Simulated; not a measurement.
# HoPt3, PBE: a self-consistent calculation at fixed positions

Program: an electronic-structure code (development build), plane waves with its own PAW datasets. The cell is a known structure type with other elements put in, at an estimated volume. It was generated, and needn't be a real material.

## Input

Lengths are in Å, energies in eV and positions fractional. Keys for the starting density, mixing and convergence are left out.

```yaml
crystal:
  lattice:
    - [3.995785, 0.0, 0.0]
    - [0.0, 3.995785, 0.0]
    - [0.0, 0.0, 3.995785]
  atoms:
    - { symbol: Ho, position: [0.0, 0.0, 0.0] }
    - { symbol: Pt, position: [0.0, 0.5, 0.5] }
    - { symbol: Pt, position: [0.5, 0.0, 0.5] }
    - { symbol: Pt, position: [0.5, 0.5, 0.0] }
kpoints:
  mp_grid: { grid: [5, 5, 5], shift: [0.0, 0.0, 0.0] }
magnetization:
  spin_polarized: false
scf:
  occupations: { method: fermi_dirac }
  lower_state_search: "off"
hamiltonian:
  pseudopotentials: { kind: paw }
  xc: pbe
basis:
  ecutwfc: 420
```

## Result

- Free energy: -48888.9284 eV per cell, -12222.2321 eV per atom (its zero depends on the PAW datasets)
- Energy extrapolated to zero smearing: -48888.5397 eV per cell
- Valence electrons: 75
- k-points at the start of the run: 10
- Spin: not polarised

Electrons near each atom are the smooth valence density's integral over a sphere (radii in Å: Ho 1.40, Pt 1.40). The spheres may overlap, only waves up to 11 Å⁻¹ are summed, and the values aren't ionic charges.

| Atom | Electrons |
|---|---|
| Ho 1 | 19.35 |
| Pt 2 | 17.13 |
| Pt 3 | 17.13 |
| Pt 4 | 17.13 |

Long-wave Fourier components of the smooth valence density, as its integral over the cell times exp(-iG·r), in electrons:

| h k l | d, Å | Re | Im |
|---|---|---|---|
| 0 0 1 | 3.996 | 2.64 | 0.00 |
| 0 1 0 | 3.996 | 2.64 | 0.00 |
| 1 0 0 | 3.996 | 2.64 | 0.00 |
| 0 1 1 | 2.825 | 2.74 | 0.00 |
| 0 1 -1 | 2.825 | 2.74 | 0.00 |
| 1 0 1 | 2.825 | 2.74 | 0.00 |
| 1 0 -1 | 2.825 | 2.74 | 0.00 |
| 1 1 0 | 2.825 | 2.74 | 0.00 |
| 1 -1 0 | 2.825 | 2.74 | 0.00 |
| 1 1 1 | 2.307 | 34.8 | 0.00 |
| 1 1 -1 | 2.307 | 34.8 | 0.00 |
| 1 -1 1 | 2.307 | 34.8 | 0.00 |
| 1 -1 -1 | 2.307 | 34.8 | 0.00 |
| 0 0 2 | 1.998 | 28.4 | 0.00 |

This state isn't known to be the ground state.
